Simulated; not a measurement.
# C8Sc6Rh2, a composed functional: a self-consistent calculation at fixed positions

Program: an electronic-structure code (development build), plane waves with its own PAW datasets. The cell is strained, with displaced atoms. It was generated, and needn't be a real material.

## Input

Lengths are in Å, energies in eV and positions fractional. Keys for the starting density, mixing and convergence are left out.

```yaml
crystal:
  lattice:
    - [5.686584, -0.039332, 0.01235]
    - [2.886328, -6.266896, -0.02409]
    - [1.563202, -0.037473, -5.399905]
  atoms:
    - { symbol: C, position: [0.300166, 0.247521, 0.923274] }
    - { symbol: C, position: [0.442119, 0.254597, 0.095032] }
    - { symbol: C, position: [0.698807, 0.742784, 0.0848] }
    - { symbol: C, position: [0.547809, 0.760896, 0.929378] }
    - { symbol: Sc, position: [0.312278, 0.373549, 0.530793] }
    - { symbol: Sc, position: [0.69085, 0.627827, 0.488816] }
    - { symbol: Sc, position: [0.756306, 0.004309, 0.772997] }
    - { symbol: Sc, position: [0.244011, 0.022446, 0.230258] }
    - { symbol: C, position: [0.054693, 0.739414, 0.429416] }
    - { symbol: C, position: [0.201744, 0.746216, 0.587834] }
    - { symbol: C, position: [0.96432, 0.240954, 0.574945] }
    - { symbol: C, position: [0.796067, 0.259804, 0.422955] }
    - { symbol: Rh, position: [0.267135, 0.996856, 0.726473] }
    - { symbol: Rh, position: [0.747828, 0.992187, 0.269465] }
    - { symbol: Sc, position: [0.184527, 0.629284, 0.002804] }
    - { symbol: Sc, position: [0.804743, 0.373124, 0.993289] }
kpoints:
  mp_grid: { grid: [4, 3, 4], shift: [0.0, 0.5, 0.5] }
magnetization:
  spin_polarized: false
scf:
  occupations: { method: fermi_dirac }
  lower_state_search: "off"
hamiltonian:
  pseudopotentials: { kind: paw }
  xc: { exchange: { b88: 0.63, rpw86: 0.37 }, correlation: pbe }
basis:
  ecutwfc: 420
```

## Result

- Free energy: -27767.1376 eV per cell, -1735.4461 eV per atom (its zero depends on the PAW datasets)
- Energy extrapolated to zero smearing: -27767.0560 eV per cell
- Valence electrons: 132
- k-points at the start of the run: 24
- Spin: not polarised

Electrons near each atom are the smooth valence density's integral over a sphere (radii in Å: C 1.06, Sc 1.40, Rh 1.40). The spheres may overlap, only waves up to 11 Å⁻¹ are summed, and the values aren't ionic charges.

| Atom | Electrons |
|---|---|
| C 1 | 4.15 |
| C 2 | 4.10 |
| C 3 | 4.26 |
| C 4 | 4.24 |
| Sc 5 | 9.80 |
| Sc 6 | 9.75 |
| Sc 7 | 9.91 |
| Sc 8 | 9.99 |
| C 9 | 4.14 |
| C 10 | 4.16 |
| C 11 | 4.18 |
| C 12 | 4.12 |
| Rh 13 | 16.60 |
| Rh 14 | 16.51 |
| Sc 15 | 9.71 |
| Sc 16 | 9.71 |

Long-wave Fourier components of the smooth valence density, as its integral over the cell times exp(-iG·r), in electrons:

| h k l | d, Å | Re | Im |
|---|---|---|---|
| 0 1 0 | 6.247 | 22.6 | -0.44 |
| 0 0 1 | 5.403 | -1.52 | 0.90 |
| 1 1 0 | 5.027 | -2.81 | 0.12 |
| 1 0 0 | 4.988 | -1.16 | -0.24 |
| 1 1 1 | 4.270 | 12.5 | 1.59 |
| 1 0 1 | 4.224 | 14.7 | -0.40 |
| 0 1 1 | 4.106 | -0.22 | -0.50 |
| 0 1 -1 | 4.067 | -2.04 | 0.23 |
| 1 2 0 | 3.329 | -3.52 | -0.81 |
| 1 -1 0 | 3.296 | 0.39 | -0.34 |
| 1 1 -1 | 3.283 | -10.6 | -0.64 |
| 1 0 -1 | 3.282 | -14.7 | 1.32 |
| 0 2 0 | 3.123 | 14.5 | -0.89 |
| 1 2 1 | 3.087 | -6.66 | 3.25 |

This state isn't known to be the ground state.
